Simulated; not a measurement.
# IrS3, r2SCAN: a self-consistent calculation at fixed positions

Program: an electronic-structure code (development build), plane waves with its own PAW datasets. The system is an isolated atom, molecule or cluster in a periodic box.

## Input

Lengths are in Å, energies in eV and positions fractional. Keys for the starting density, mixing and convergence are left out.

```yaml
crystal:
  lattice:
    - [12.377459, 0.0, 0.0]
    - [0.0, 12.377459, 0.0]
    - [0.0, 0.0, 12.377459]
  atoms:
    - { symbol: Ir, position: [0.5, 0.5, 0.5], spin: 1 }
    - { symbol: S, position: [0.671835286, 0.5, 0.5] }
    - { symbol: S, position: [0.414082357, 0.648813723, 0.5] }
    - { symbol: S, position: [0.414082357, 0.351186277, 0.5] }
kpoints:
  mp_grid: { grid: [1, 1, 1], shift: [0.0, 0.0, 0.0] }
magnetization:
  spin_polarized: true
scf:
  occupations: { method: gaussian, width: 0.0447 }
hamiltonian:
  pseudopotentials: { kind: paw }
  xc: r2scan
basis:
  ecutwfc: 500
```

## Result

- Free energy: -14663.7114 eV per cell, -3665.9279 eV per atom (its zero depends on the PAW datasets)
- Energy extrapolated to zero smearing: -14663.7114 eV per cell
- Valence electrons: 35
- k-points at the start of the run: 1
- Spin: collinear
- Total spin moment of the cell: about 1.0 μB

Electrons near each atom are the smooth valence density's integral over a sphere (radii in Å: Ir 1.40, S 1.32). The spheres may overlap, only waves up to 11 Å⁻¹ are summed, and the values aren't ionic charges. The spin moments are the program's own, from other spheres that don't overlap.

| Atom | Electrons | Spin moment, μB |
|---|---|---|
| Ir 1 | 16.25 | 0.26 |
| S 2 | 5.26 | -0.18 |
| S 3 | 5.28 | 0.26 |
| S 4 | 5.28 | 0.26 |

Long-wave Fourier components of the smooth valence density, as its integral over the cell times exp(-iG·r), in electrons:

| h k l | d, Å | Re | Im |
|---|---|---|---|
| 0 0 1 | 12.377 | -33.5 | 0.00 |
| 0 1 0 | 12.377 | -28.8 | 0.00 |
| 1 0 0 | 12.377 | -28.9 | -0.86 |
| 0 1 1 | 8.752 | 27.6 | 0.00 |
| 0 1 -1 | 8.752 | 27.6 | 0.00 |
| 1 0 1 | 8.752 | 27.6 | 0.81 |
| 1 0 -1 | 8.752 | 27.6 | 0.81 |
| 1 1 0 | 8.752 | 23.9 | -1.39 |
| 1 -1 0 | 8.752 | 23.9 | -1.39 |
| 1 1 1 | 7.146 | -22.9 | 1.33 |
| 1 1 -1 | 7.146 | -22.9 | 1.33 |
| 1 -1 1 | 7.146 | -22.9 | 1.33 |
| 1 -1 -1 | 7.146 | -22.9 | 1.33 |
| 0 0 2 | 6.189 | 29.3 | 0.00 |

This state isn't known to be the ground state.
